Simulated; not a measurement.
# Zr2Ti2As2, a composed functional: a self-consistent calculation at fixed positions

Program: an electronic-structure code (development build), plane waves with its own PAW datasets. The cell is disordered. It was generated, and needn't be a real material.

## Input

Lengths are in Å, energies in eV and positions fractional. Keys for the starting density, mixing and convergence are left out.

```yaml
crystal:
  lattice:
    - [4.681351, -0.291531, 0.630659]
    - [0.182425, 4.953446, -0.347824]
    - [0.600733, 0.465783, 4.819511]
  atoms:
    - { symbol: Zr, position: [0.656045, 0.474274, 0.332029] }
    - { symbol: Zr, position: [0.23614, 0.1973, 0.078993] }
    - { symbol: Ti, position: [0.07256, 0.514206, 0.658457] }
    - { symbol: Ti, position: [0.804578, 0.971862, 0.546038] }
    - { symbol: As, position: [0.732434, 0.993503, 0.062589] }
    - { symbol: As, position: [0.446893, 0.681517, 0.914505] }
kpoints:
  mp_grid: { grid: [4, 4, 4], shift: [0.5, 0.0, 0.0] }
magnetization:
  spin_polarized: false
scf:
  occupations: { method: fermi_dirac, width: 0.0299 }
  lower_state_search: "off"
hamiltonian:
  pseudopotentials: { kind: paw }
  xc: { exchange: { rpbe: 0.88, rpw86: 0.12 }, correlation: lda }
basis:
  ecutwfc: 420
```

## Result

- Free energy: -23338.4749 eV per cell, -3889.7458 eV per atom (its zero depends on the PAW datasets)
- Energy extrapolated to zero smearing: -23338.4637 eV per cell
- Valence electrons: 78
- k-points at the start of the run: 32
- Spin: not polarised

Electrons near each atom are the smooth valence density's integral over a sphere (radii in Å: Zr 1.40, Ti 1.40, As 1.40). The spheres may overlap, only waves up to 11 Å⁻¹ are summed, and the values aren't ionic charges.

| Atom | Electrons |
|---|---|
| Zr 1 | 10.37 |
| Zr 2 | 10.40 |
| Ti 3 | 10.98 |
| Ti 4 | 11.25 |
| As 5 | 14.81 |
| As 6 | 14.66 |

Long-wave Fourier components of the smooth valence density, as its integral over the cell times exp(-iG·r), in electrons:

| h k l | d, Å | Re | Im |
|---|---|---|---|
| 0 1 0 | 4.962 | 1.28 | 4.59 |
| 0 0 1 | 4.723 | 11.2 | 0.47 |
| 1 0 0 | 4.581 | -5.42 | 11.6 |
| 1 0 1 | 3.794 | -5.78 | -2.61 |
| 0 1 1 | 3.492 | -1.84 | -4.20 |
| 1 -1 0 | 3.441 | 6.46 | 24.0 |
| 0 1 -1 | 3.354 | 18.0 | 8.13 |
| 1 1 0 | 3.296 | -1.22 | 7.26 |
| 1 -1 1 | 3.019 | -6.51 | 3.00 |
| 1 1 1 | 3.009 | -2.50 | -7.72 |
| 1 0 -1 | 2.943 | -20.7 | -10.3 |
| 1 -1 -1 | 2.592 | 12.7 | 18.2 |
| 0 2 0 | 2.481 | 15.7 | -6.30 |
| 1 1 -1 | 2.474 | 2.48 | -3.58 |

This state isn't known to be the ground state.
